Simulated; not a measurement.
# K4Ta4O11F, PBEsol: a self-consistent calculation at fixed positions

Program: an electronic-structure code (development build), plane waves with its own PAW datasets. The cell is a crystal's, with a point defect. It was generated, and needn't be a real material.

## Input

Lengths are in Å, energies in eV and positions fractional. Keys for the starting density, mixing and convergence are left out.

```yaml
crystal:
  lattice:
    - [4.262066, -0.069493, -4.227329]
    - [0.005105, 7.93277, 0.144092]
    - [4.044618, 0.074598, 4.009882]
  atoms:
    - { symbol: K, position: [0.000308, 6.2e-05, 0.009138] }
    - { symbol: K, position: [0.002333, 0.502155, 0.002426] }
    - { symbol: K, position: [0.501749, 0.004702, 0.49552] }
    - { symbol: K, position: [0.497469, 0.499552, 0.500269] }
    - { symbol: Ta, position: [0.001203, 0.25155, 0.504893] }
    - { symbol: Ta, position: [0.001328, 0.743986, 0.501515] }
    - { symbol: Ta, position: [0.506509, 0.25196, 0.00339] }
    - { symbol: Ta, position: [0.498056, 0.748502, 0.997056] }
    - { symbol: O, position: [0.254601, 0.255455, 0.248611] }
    - { symbol: O, position: [0.249816, 0.747376, 0.246645] }
    - { symbol: O, position: [0.750007, 0.25001, 0.74453] }
    - { symbol: O, position: [0.751437, 0.749586, 0.750004] }
    - { symbol: O, position: [0.248787, 0.244691, 0.756062] }
    - { symbol: O, position: [0.250331, 0.747462, 0.738299] }
    - { symbol: F, position: [0.747093, 0.248145, 0.251628] }
    - { symbol: O, position: [0.753717, 0.750949, 0.243205] }
    - { symbol: O, position: [0.994573, 0.996607, 0.498136] }
    - { symbol: O, position: [0.996812, 0.498262, 0.508055] }
    - { symbol: O, position: [0.49678, 0.003766, 0.000577] }
    - { symbol: O, position: [0.502608, 0.504538, 0.99669] }
kpoints:
  mp_grid: { grid: [3, 3, 3], shift: [0.0, 0.5, 0.0] }
magnetization:
  spin_polarized: false
scf:
  occupations: { method: gaussian, width: 0.0105 }
  lower_state_search: "off"
hamiltonian:
  pseudopotentials: { kind: paw }
  xc: pbesol
total_charge: -2
basis:
  ecutwfc: 420
```

## Result

- Free energy: -52259.9362 eV per cell, -2612.9968 eV per atom (its zero depends on the PAW datasets)
- Energy extrapolated to zero smearing: -52259.9360 eV per cell
- Valence electrons: 163
- k-points at the start of the run: 14
- Spin: not polarised

Electrons near each atom are the smooth valence density's integral over a sphere (radii in Å: K 1.40, Ta 1.40, O 0.95, F 0.96). The spheres may overlap, only waves up to 11 Å⁻¹ are summed, and the values aren't ionic charges.

| Atom | Electrons |
|---|---|
| K 1 | 7.93 |
| K 2 | 7.93 |
| K 3 | 7.93 |
| K 4 | 7.94 |
| Ta 5 | 11.77 |
| Ta 6 | 11.80 |
| Ta 7 | 11.81 |
| Ta 8 | 11.75 |
| O 9 | 5.71 |
| O 10 | 5.72 |
| O 11 | 5.73 |
| O 12 | 5.72 |
| O 13 | 5.68 |
| O 14 | 5.72 |
| F 15 | 6.79 |
| O 16 | 5.70 |
| O 17 | 5.75 |
| O 18 | 5.81 |
| O 19 | 5.77 |
| O 20 | 5.79 |

Long-wave Fourier components of the smooth valence density, as its integral over the cell times exp(-iG·r), in electrons:

| h k l | d, Å | Re | Im |
|---|---|---|---|
| 0 1 0 | 7.929 | -0.85 | -0.96 |
| 1 0 0 | 6.001 | -0.06 | 1.06 |
| 0 0 1 | 5.694 | -0.05 | -0.86 |
| 1 -1 0 | 4.842 | -1.47 | -0.31 |
| 1 1 0 | 4.731 | 1.04 | 1.16 |
| 0 1 1 | 4.684 | -0.72 | -0.49 |
| 0 1 -1 | 4.568 | 1.17 | 0.94 |
| 1 0 1 | 4.149 | -29.3 | 0.43 |
| 1 0 -1 | 4.112 | -30.7 | -0.40 |
| 0 2 0 | 3.965 | -30.1 | -1.58 |
| 1 -1 -1 | 3.705 | 1.47 | -0.81 |
| 1 1 1 | 3.680 | 1.33 | -1.56 |
| 1 -1 1 | 3.672 | 0.65 | 0.30 |
| 1 1 -1 | 3.598 | -1.37 | 0.64 |

This state isn't known to be the ground state.
